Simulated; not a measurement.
# Nd4Zn4As6, a composed functional: a self-consistent calculation at fixed positions

Program: an electronic-structure code (development build), plane waves with its own PAW datasets. The cell is a known structure type with other elements put in, then strained and with its atoms displaced. It was generated, and needn't be a real material.

## Input

Lengths are in Å, energies in eV and positions fractional. Keys for the starting density, mixing and convergence are left out.

```yaml
crystal:
  lattice:
    - [-0.071359, 4.229654, 0.029536]
    - [8.237245, -2.250121, 0.391881]
    - [-1.564749, 2.065488, -9.929933]
  atoms:
    - { symbol: Nd, position: [0.258243, 0.873633, 0.342588] }
    - { symbol: Nd, position: [0.737743, 0.153083, 0.661731] }
    - { symbol: Nd, position: [0.381895, 0.743207, 0.965641] }
    - { symbol: Nd, position: [0.593097, 0.265588, 0.042345] }
    - { symbol: Zn, position: [0.029297, 0.780819, 0.693464] }
    - { symbol: Zn, position: [0.970779, 0.249735, 0.324594] }
    - { symbol: Zn, position: [0.451108, 0.48499, 0.642525] }
    - { symbol: Zn, position: [0.576397, 0.515893, 0.352561] }
    - { symbol: As, position: [0.056928, 0.030372, 0.875702] }
    - { symbol: As, position: [0.916619, 0.995344, 0.129876] }
    - { symbol: As, position: [0.170201, 0.516332, 0.199955] }
    - { symbol: As, position: [0.880067, 0.509857, 0.786685] }
    - { symbol: As, position: [0.392777, 0.232409, 0.455108] }
    - { symbol: As, position: [0.640372, 0.777978, 0.545013] }
kpoints:
  mp_grid: { grid: [5, 3, 2], shift: [0.5, 0.5, 0.5] }
magnetization:
  spin_polarized: false
scf:
  occupations: { method: fermi_dirac }
  lower_state_search: standard
hamiltonian:
  pseudopotentials: { kind: paw }
  xc: { exchange: r2scan, correlation: pbe }
basis:
  ecutwfc: 500
```

## Result

- Free energy: -71862.6192 eV per cell, -5133.0442 eV per atom (its zero depends on the PAW datasets)
- Energy extrapolated to zero smearing: -71861.8863 eV per cell
- Valence electrons: 194
- k-points at the start of the run: 15
- Spin: not polarised

Electrons near each atom are the smooth valence density's integral over a sphere (radii in Å: Nd 1.40, Zn 1.40, As 1.40). The spheres may overlap, only waves up to 11 Å⁻¹ are summed, and the values aren't ionic charges.

| Atom | Electrons |
|---|---|
| Nd 1 | 11.51 |
| Nd 2 | 11.50 |
| Nd 3 | 11.47 |
| Nd 4 | 11.47 |
| Zn 5 | 11.26 |
| Zn 6 | 11.23 |
| Zn 7 | 11.22 |
| Zn 8 | 11.17 |
| As 9 | 14.17 |
| As 10 | 14.16 |
| As 11 | 14.19 |
| As 12 | 14.25 |
| As 13 | 14.30 |
| As 14 | 14.22 |

Long-wave Fourier components of the smooth valence density, as its integral over the cell times exp(-iG·r), in electrons:

| h k l | d, Å | Re | Im |
|---|---|---|---|
| 0 0 1 | 9.856 | -12.0 | -0.15 |
| 0 1 0 | 8.041 | -2.41 | -1.48 |
| 0 1 -1 | 6.952 | 24.6 | 0.42 |
| 0 1 1 | 5.695 | -2.54 | 1.54 |
| 0 0 2 | 4.928 | -10.6 | -1.10 |
| 0 1 -2 | 4.638 | 14.2 | -3.85 |
| 1 -1 1 | 4.067 | 4.46 | 4.63 |
| 1 0 0 | 4.023 | 5.32 | 1.67 |
| 0 2 0 | 4.020 | 3.49 | -1.15 |
| 0 2 -1 | 4.016 | 15.3 | -3.62 |
| 1 -1 0 | 4.009 | 14.1 | -0.32 |
| 1 0 1 | 3.919 | 7.12 | 0.39 |
| 0 1 2 | 3.869 | 27.3 | -0.69 |
| 1 0 -1 | 3.557 | 41.2 | -7.69 |

This state isn't known to be the ground state.
